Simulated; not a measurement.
# Cs2Ni2Cl6, revPBE: a self-consistent calculation at fixed positions

Program: an electronic-structure code (development build), plane waves with its own PAW datasets. The cell is disordered. It was generated, and needn't be a real material.

## Input

Lengths are in Å, energies in eV and positions fractional. Keys for the starting density, mixing and convergence are left out.

```yaml
crystal:
  lattice:
    - [6.934115, -1.205248, -0.319635]
    - [-1.355744, 6.868273, 0.650432]
    - [-1.266992, 0.903402, 6.481372]
  atoms:
    - { symbol: Cs, position: [0.086918, 0.291002, 0.226221] }
    - { symbol: Cs, position: [0.194918, 0.931531, 0.849436] }
    - { symbol: Ni, position: [0.969457, 0.735463, 0.305784] }
    - { symbol: Ni, position: [0.007027, 0.452357, 0.663484] }
    - { symbol: Cl, position: [0.75282, 0.539618, 0.923733] }
    - { symbol: Cl, position: [0.683738, 0.209498, 0.804606] }
    - { symbol: Cl, position: [0.513161, 0.723703, 0.261198] }
    - { symbol: Cl, position: [0.386171, 0.487736, 0.821589] }
    - { symbol: Cl, position: [0.388607, 0.926132, 0.428199] }
    - { symbol: Cl, position: [0.724494, 0.86652, 0.974477] }
kpoints:
  mp_grid: { grid: [3, 3, 3], shift: [0.5, 0.5, 0.5] }
magnetization:
  spin_polarized: false
scf:
  occupations: { method: fermi_dirac }
  lower_state_search: "off"
hamiltonian:
  pseudopotentials: { kind: paw }
  xc: revpbe
basis:
  ecutwfc: 420
```

## Result

- Free energy: -29535.2936 eV per cell, -2953.5294 eV per atom (its zero depends on the PAW datasets)
- Energy extrapolated to zero smearing: -29535.0457 eV per cell
- Valence electrons: 96
- k-points at the start of the run: 14
- Spin: not polarised

Electrons near each atom are the smooth valence density's integral over a sphere (radii in Å: Cs 1.40, Ni 1.38, Cl 1.28). The spheres may overlap, only waves up to 11 Å⁻¹ are summed, and the values aren't ionic charges.

| Atom | Electrons |
|---|---|
| Cs 1 | 6.71 |
| Cs 2 | 6.71 |
| Ni 3 | 16.94 |
| Ni 4 | 17.02 |
| Cl 5 | 6.17 |
| Cl 6 | 6.16 |
| Cl 7 | 6.14 |
| Cl 8 | 6.19 |
| Cl 9 | 6.11 |
| Cl 10 | 6.17 |

Long-wave Fourier components of the smooth valence density, as its integral over the cell times exp(-iG·r), in electrons:

| h k l | d, Å | Re | Im |
|---|---|---|---|
| 1 0 0 | 6.464 | 22.6 | 2.53 |
| 0 1 0 | 6.443 | -15.1 | 16.4 |
| 0 0 1 | 6.335 | 0.57 | 3.61 |
| 1 -1 0 | 5.518 | -12.9 | -5.36 |
| 0 1 1 | 5.005 | 26.0 | -14.7 |
| 1 -1 -1 | 5.003 | 21.6 | 17.0 |
| 1 0 -1 | 4.992 | -9.89 | 12.0 |
| 1 0 1 | 4.168 | -11.3 | 5.74 |
| 0 1 -1 | 4.149 | -17.3 | 10.5 |
| 1 1 0 | 3.978 | -18.6 | -0.43 |
| 1 -1 1 | 3.638 | 6.82 | -12.0 |
| 1 1 1 | 3.376 | 15.5 | 1.19 |
| 2 -1 -1 | 3.374 | 12.8 | 16.7 |
| 1 -2 -1 | 3.372 | -11.3 | -16.6 |

This state isn't known to be the ground state.
